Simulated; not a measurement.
# AuPF6, r2SCAN: a self-consistent calculation at fixed positions

Program: an electronic-structure code (development build), plane waves with its own PAW datasets. The cell is a known structure type with other elements put in, at an estimated volume. It was generated, and needn't be a real material.

## Input

Lengths are in Å, energies in eV and positions fractional. Keys for the starting density, mixing and convergence are left out.

```yaml
crystal:
  lattice:
    - [3.444167, 1.988486, 2.272991]
    - [-3.444167, 1.988486, 2.272991]
    - [0.0, -3.976981, 2.272991]
  atoms:
    - { symbol: Au, position: [0.5, 0.50001, 0.5] }
    - { symbol: P, position: [0.0, 0.0, 0.0] }
    - { symbol: F, position: [0.2673, 0.2254, 0.9216] }
    - { symbol: F, position: [0.9216, 0.2673, 0.2254] }
    - { symbol: F, position: [0.2254, 0.9216, 0.2673] }
    - { symbol: F, position: [0.7327, 0.7746, 0.0784] }
    - { symbol: F, position: [0.0784, 0.7327, 0.7746] }
    - { symbol: F, position: [0.7746, 0.0784, 0.7327] }
kpoints:
  mp_grid: { grid: [4, 4, 4], shift: [0.0, 0.0, 0.0] }
magnetization:
  spin_polarized: false
scf:
  occupations: { method: tetrahedron }
  lower_state_search: "off"
hamiltonian:
  pseudopotentials: { kind: paw }
  xc: r2scan
basis:
  ecutwfc: 500
```

## Result

- Free energy: -18781.1697 eV per cell, -2347.6462 eV per atom (its zero depends on the PAW datasets)
- Valence electrons: 66
- k-points at the start of the run: 14
- Spin: not polarised

Electrons near each atom are the smooth valence density's integral over a sphere (radii in Å: Au 1.40, P 1.39, F 0.96). The spheres may overlap, only waves up to 11 Å⁻¹ are summed, and the values aren't ionic charges.

| Atom | Electrons |
|---|---|
| Au 1 | 17.43 |
| P 2 | 11.23 |
| F 3 | 6.87 |
| F 4 | 6.87 |
| F 5 | 6.87 |
| F 6 | 6.87 |
| F 7 | 6.87 |
| F 8 | 6.87 |

Long-wave Fourier components of the smooth valence density, as its integral over the cell times exp(-iG·r), in electrons:

| h k l | d, Å | Re | Im |
|---|---|---|---|
| 0 0 1 | 4.490 | -0.69 | 0.00 |
| 1 0 0 | 4.490 | -0.69 | 0.00 |
| 0 1 0 | 4.490 | -0.69 | 0.00 |
| 1 0 -1 | 3.444 | 15.7 | 0.00 |
| 0 1 -1 | 3.444 | 15.7 | 0.00 |
| 1 -1 0 | 3.444 | 15.7 | 0.00 |
| 0 1 1 | 2.960 | 12.8 | 0.00 |
| 1 0 1 | 2.960 | 12.8 | 0.00 |
| 1 1 0 | 2.960 | 12.8 | 0.00 |
| 1 1 -1 | 2.733 | -1.55 | 0.00 |
| 1 -1 1 | 2.733 | -1.55 | 0.00 |
| 1 -1 -1 | 2.733 | -1.55 | 0.00 |
| 1 1 1 | 2.273 | -31.5 | 0.00 |
| 0 0 2 | 2.245 | -3.10 | 0.00 |

This state isn't known to be the ground state.
